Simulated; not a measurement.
# La2Rb2O4, PBEsol: a self-consistent calculation at fixed positions

Program: an electronic-structure code (development build), plane waves with its own PAW datasets. The cell is strained, with displaced atoms. It was generated, and needn't be a real material.

## Input

Lengths are in Å, energies in eV and positions fractional. Keys for the starting density, mixing and convergence are left out.

```yaml
crystal:
  lattice:
    - [5.674498, 3.299135, -0.07029]
    - [-1.903537, 3.319985, -0.088569]
    - [1.907502, 0.929888, 6.683191]
  atoms:
    - { symbol: La, position: [0.979187, 0.478583, 0.497905] }
    - { symbol: La, position: [0.488235, 0.019377, 0.511512] }
    - { symbol: Rb, position: [0.026037, 0.01407, 0.998526] }
    - { symbol: Rb, position: [0.493036, 0.514341, 0.005487] }
    - { symbol: O, position: [0.289468, 0.467108, 0.641854] }
    - { symbol: O, position: [0.772672, 0.999341, 0.664924] }
    - { symbol: O, position: [0.225186, 0.028816, 0.33793] }
    - { symbol: O, position: [0.735217, 0.492641, 0.330306] }
kpoints:
  mp_grid: { grid: [3, 5, 3], shift: [0.5, 0.0, 0.5] }
magnetization:
  spin_polarized: false
scf:
  occupations: { method: fermi_dirac }
  lower_state_search: "off"
hamiltonian:
  pseudopotentials: { kind: paw }
  xc: pbesol
basis:
  ecutwfc: 420
```

## Result

- Free energy: -21009.9748 eV per cell, -2626.2468 eV per atom (its zero depends on the PAW datasets)
- Energy extrapolated to zero smearing: -21009.9748 eV per cell
- Valence electrons: 64
- k-points at the start of the run: 23
- Spin: not polarised

Electrons near each atom are the smooth valence density's integral over a sphere (radii in Å: La 1.40, Rb 1.40, O 0.95). The spheres may overlap, only waves up to 11 Å⁻¹ are summed, and the values aren't ionic charges.

| Atom | Electrons |
|---|---|
| La 1 | 8.36 |
| La 2 | 8.40 |
| Rb 3 | 7.46 |
| Rb 4 | 7.46 |
| O 5 | 5.64 |
| O 6 | 5.60 |
| O 7 | 5.59 |
| O 8 | 5.60 |

Long-wave Fourier components of the smooth valence density, as the integral over the cell of the density times exp(-iG·r), in electrons:

| h k l | d, Å | Re | Im |
|---|---|---|---|
| 0 0 1 | 6.700 | -15.2 | -0.24 |
| 1 0 0 | 6.278 | -0.39 | -0.84 |
| 1 0 1 | 5.443 | -0.15 | -2.07 |
| 1 0 -1 | 4.031 | 0.53 | 0.17 |
| 0 1 0 | 3.824 | 0.06 | -3.69 |
| 1 0 2 | 3.396 | -0.50 | -0.34 |
| 0 1 -1 | 3.389 | 0.49 | 1.16 |
| 0 0 2 | 3.350 | 10.7 | -1.39 |
| 1 1 0 | 3.294 | 1.40 | -2.40 |
| 0 1 1 | 3.257 | 0.22 | 3.60 |
| 1 -1 0 | 3.238 | 4.67 | -0.86 |
| 2 0 1 | 3.228 | 4.68 | -2.91 |
| 1 -1 1 | 3.160 | -0.23 | 1.00 |
| 2 0 0 | 3.139 | -0.69 | 2.00 |

This state isn't known to be the ground state.
